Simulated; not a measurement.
# SrTiO3N, a composed functional: a self-consistent calculation at fixed positions

Program: an electronic-structure code (development build), plane waves with its own PAW datasets. The cell is a crystal's, with a point defect. It was generated, and needn't be a real material.

## Input

Lengths are in Å, energies in eV and positions fractional. Keys for the starting density, mixing and convergence are left out.

```yaml
crystal:
  lattice:
    - [4.084976, 0.005954, 0.004705]
    - [0.005954, 4.036718, -0.033453]
    - [0.004705, -0.033453, 4.013258]
  atoms:
    - { symbol: Sr, position: [0.013481, 0.995984, 0.016624], spin: 0.0 }
    - { symbol: Ti, position: [0.509253, 0.502441, 0.496091], spin: 1.0 }
    - { symbol: O, position: [0.008735, 0.50223, 0.472304], spin: 0.0 }
    - { symbol: O, position: [0.506898, 0.946516, 0.497512], spin: 0.0 }
    - { symbol: O, position: [0.481386, 0.492786, 0.981101], spin: 0.0 }
    - { symbol: "N", position: [0.481462, 0.830405, 0.185218], spin: 0.0 }
kpoints:
  mp_grid: { grid: [5, 5, 5], shift: [0, 0, 0] }
magnetization:
  spin_polarized: true
scf:
  occupations: { method: cold, width: 0.2789 }
hamiltonian:
  pseudopotentials: { kind: paw }
  xc:
    exchange: pbe
    correlation: pbe
    exx: { coeff: 0.22, omega: 0.291 }
total_charge: 2
basis:
  ecutwfc: 420
```

## Result

- Free energy: -8151.9516 eV per cell, -1358.6586 eV per atom (its zero depends on the PAW datasets)
- Energy extrapolated to zero smearing: -8151.9669 eV per cell
- Valence electrons: 43
- k-points at the start of the run: 63
- Spin: collinear
- Total spin moment of the cell: about -0.9 μB

Electrons near each atom are the smooth valence density's integral over a sphere (radii in Å: Sr 1.40, Ti 1.40, O 0.95, N 1.02). The spheres may overlap, only waves up to 11 Å⁻¹ are summed, and the values aren't ionic charges. The spin moments are the program's own, from other spheres that don't overlap.

| Atom | Electrons | Spin moment, μB |
|---|---|---|
| Sr 1 | 8.07 | -0.03 |
| Ti 2 | 11.88 | -0.01 |
| O 3 | 5.56 | 0.07 |
| O 4 | 5.88 | -0.15 |
| O 5 | 5.56 | -0.09 |
| N 6 | 5.34 | -0.33 |

Long-wave Fourier components of the smooth valence density, as its integral over the cell times exp(-iG·r), in electrons:

| h k l | d, Å | Re | Im |
|---|---|---|---|
| 1 0 0 | 4.085 | -10.8 | -1.16 |
| 0 1 0 | 4.036 | -5.97 | 5.19 |
| 0 0 1 | 4.013 | -5.89 | -4.77 |
| 1 1 0 | 2.875 | 5.83 | -3.89 |
| 0 1 -1 | 2.870 | 5.67 | 0.87 |
| 1 -1 0 | 2.867 | 5.27 | 3.80 |
| 1 0 1 | 2.866 | 5.27 | -0.03 |
| 1 0 -1 | 2.859 | 6.01 | -2.67 |
| 0 1 1 | 2.822 | 10.3 | -2.07 |
| 1 1 -1 | 2.349 | 9.62 | -0.79 |
| 1 -1 1 | 2.348 | 8.92 | 1.40 |
| 1 1 1 | 2.326 | 5.39 | 2.17 |
| 1 -1 -1 | 2.318 | 5.41 | -2.54 |
| 2 0 0 | 2.042 | 18.1 | -0.36 |

This state isn't known to be the ground state.
